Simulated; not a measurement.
# Pd4Ge4, PBE: a self-consistent calculation at fixed positions

Program: an electronic-structure code (development build), plane waves with its own PAW datasets. The cell is strained, with displaced atoms. It was generated, and needn't be a real material.

## Input

Lengths are in Å, energies in eV and positions fractional. Keys for the starting density, mixing and convergence are left out.

```yaml
crystal:
  lattice:
    - [6.253938, -0.135011, -0.079207]
    - [-0.124721, 5.907329, 0.086269]
    - [-0.044052, 0.051937, 3.536339]
  atoms:
    - { symbol: Pd, position: [0.162162, 0.052417, 0.2137] }
    - { symbol: Pd, position: [0.88765, 0.019397, 0.790328] }
    - { symbol: Pd, position: [0.688798, 0.510176, 0.802606] }
    - { symbol: Pd, position: [0.301047, 0.508254, 0.230969] }
    - { symbol: Ge, position: [0.562245, 0.201197, 0.337332] }
    - { symbol: Ge, position: [0.426766, 0.815234, 0.748878] }
    - { symbol: Ge, position: [0.072285, 0.296461, 0.747449] }
    - { symbol: Ge, position: [0.935877, 0.716868, 0.295546] }
kpoints:
  mp_grid: { grid: [3, 3, 5], shift: [0.5, 0.0, 0.0] }
magnetization:
  spin_polarized: false
scf:
  occupations: { method: fermi_dirac }
  lower_state_search: "off"
hamiltonian:
  pseudopotentials: { kind: paw }
  xc: pbe
basis:
  ecutwfc: 420
```

## Result

- Free energy: -45070.4405 eV per cell, -5633.8051 eV per atom (its zero depends on the PAW datasets)
- Energy extrapolated to zero smearing: -45070.3995 eV per cell
- Valence electrons: 128
- k-points at the start of the run: 23
- Spin: not polarised

Electrons near each atom are the smooth valence density's integral over a sphere (radii in Å: Pd 1.40, Ge 1.40). The spheres may overlap, only waves up to 11 Å⁻¹ are summed, and the values aren't ionic charges.

| Atom | Electrons |
|---|---|
| Pd 1 | 17.93 |
| Pd 2 | 18.13 |
| Pd 3 | 17.42 |
| Pd 4 | 17.48 |
| Ge 5 | 12.89 |
| Ge 6 | 12.88 |
| Ge 7 | 14.13 |
| Ge 8 | 13.10 |

Long-wave Fourier components of the smooth valence density, as its integral over the cell times exp(-iG·r), in electrons:

| h k l | d, Å | Re | Im |
|---|---|---|---|
| 1 0 0 | 6.248 | 9.59 | -5.00 |
| 0 1 0 | 5.902 | 1.62 | -5.45 |
| 1 -1 0 | 4.383 | 19.1 | 1.05 |
| 1 1 0 | 4.203 | 12.1 | -5.40 |
| 0 0 1 | 3.534 | 3.35 | 1.27 |
| 2 0 0 | 3.124 | 4.14 | 0.17 |
| 1 0 -1 | 3.109 | 27.5 | -2.42 |
| 0 1 1 | 3.071 | -1.49 | 2.86 |
| 1 0 1 | 3.045 | -19.3 | 0.20 |
| 0 1 -1 | 2.995 | 0.06 | -0.23 |
| 0 2 0 | 2.951 | 12.1 | -9.68 |
| 2 -1 0 | 2.811 | 43.3 | 4.13 |
| 1 -1 -1 | 2.804 | 32.9 | 6.23 |
| 2 1 0 | 2.714 | -12.9 | 4.24 |

This state isn't known to be the ground state.
